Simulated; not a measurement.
# Rb2F8Au2, LDA: a self-consistent calculation at fixed positions

Program: an electronic-structure code (development build), plane waves with its own PAW datasets. The cell is a known structure type with other elements put in, at an estimated volume, with no exact symmetry. It was generated, and needn't be a real material.

## Input

Lengths are in Å, energies in eV and positions fractional. Keys for the starting density, mixing and convergence are left out.

```yaml
crystal:
  lattice:
    - [-0.17892712, 6.00811226, 0.00473573]
    - [6.15932318, -0.17892712, 0.12062586]
    - [2.87454926, 2.91005298, -5.79828402]
  atoms:
    - { symbol: Rb, position: [0.250938, 0.263124, 0.486673] }
    - { symbol: Rb, position: [0.742151, 0.742078, 0.519146] }
    - { symbol: F, position: [0.768905, 0.286566, 0.749813] }
    - { symbol: F, position: [0.275554, 0.484816, 0.761486] }
    - { symbol: F, position: [0.383082, 0.901543, 0.811552] }
    - { symbol: F, position: [0.972883, 0.777145, 0.797317] }
    - { symbol: F, position: [0.705986, 0.550755, 0.24197] }
    - { symbol: F, position: [0.203802, 0.746079, 0.236367] }
    - { symbol: F, position: [0.068977, 0.22669, 0.204049] }
    - { symbol: F, position: [0.543335, 0.020337, 0.238202] }
    - { symbol: Au, position: [0.478982, 0.99955, 0.040134] }
    - { symbol: Au, position: [0.023719, 0.506678, 0.972417] }
kpoints:
  mp_grid: { grid: [4, 3, 3], shift: [0.0, 0.5, 0.5] }
magnetization:
  spin_polarized: false
scf:
  occupations: { method: fermi_dirac }
  lower_state_search: "off"
hamiltonian:
  pseudopotentials: { kind: paw }
  xc: lda
basis:
  ecutwfc: 420
```

## Result

- Free energy: -38415.9222 eV per cell, -3201.3269 eV per atom (its zero depends on the PAW datasets)
- Energy extrapolated to zero smearing: -38415.9222 eV per cell
- Valence electrons: 112
- k-points at the start of the run: 19
- Spin: not polarised

Electrons near each atom are the smooth valence density's integral over a sphere (radii in Å: Rb 1.40, F 0.96, Au 1.40). The spheres may overlap, only waves up to 11 Å⁻¹ are summed, and the values aren't ionic charges.

| Atom | Electrons |
|---|---|
| Rb 1 | 7.47 |
| Rb 2 | 7.48 |
| F 3 | 6.61 |
| F 4 | 6.87 |
| F 5 | 6.61 |
| F 6 | 6.76 |
| F 7 | 6.60 |
| F 8 | 6.73 |
| F 9 | 6.65 |
| F 10 | 6.97 |
| Au 11 | 18.87 |
| Au 12 | 18.75 |

Long-wave Fourier components of the smooth valence density, as its integral over the cell times exp(-iG·r), in electrons:

| h k l | d, Å | Re | Im |
|---|---|---|---|
| 0 0 1 | 5.858 | 26.0 | -1.44 |
| 0 1 0 | 5.534 | -1.40 | 5.25 |
| 0 1 1 | 5.357 | 0.31 | -6.72 |
| 1 0 0 | 5.348 | 0.64 | -8.50 |
| 1 0 1 | 5.333 | 2.50 | 1.38 |
| 1 -1 0 | 4.426 | -31.2 | -1.89 |
| 1 1 1 | 4.173 | -29.6 | 6.77 |
| 1 -1 1 | 3.576 | -37.4 | -2.84 |
| 1 -1 -1 | 3.488 | -35.6 | 0.84 |
| 1 1 0 | 3.446 | -32.1 | -2.91 |
| 0 1 -1 | 3.357 | 4.53 | 10.2 |
| 1 1 2 | 3.353 | -40.0 | 4.88 |
| 1 0 -1 | 3.278 | 0.75 | -12.4 |
| 1 0 2 | 3.268 | 3.32 | 6.97 |

This state isn't known to be the ground state.
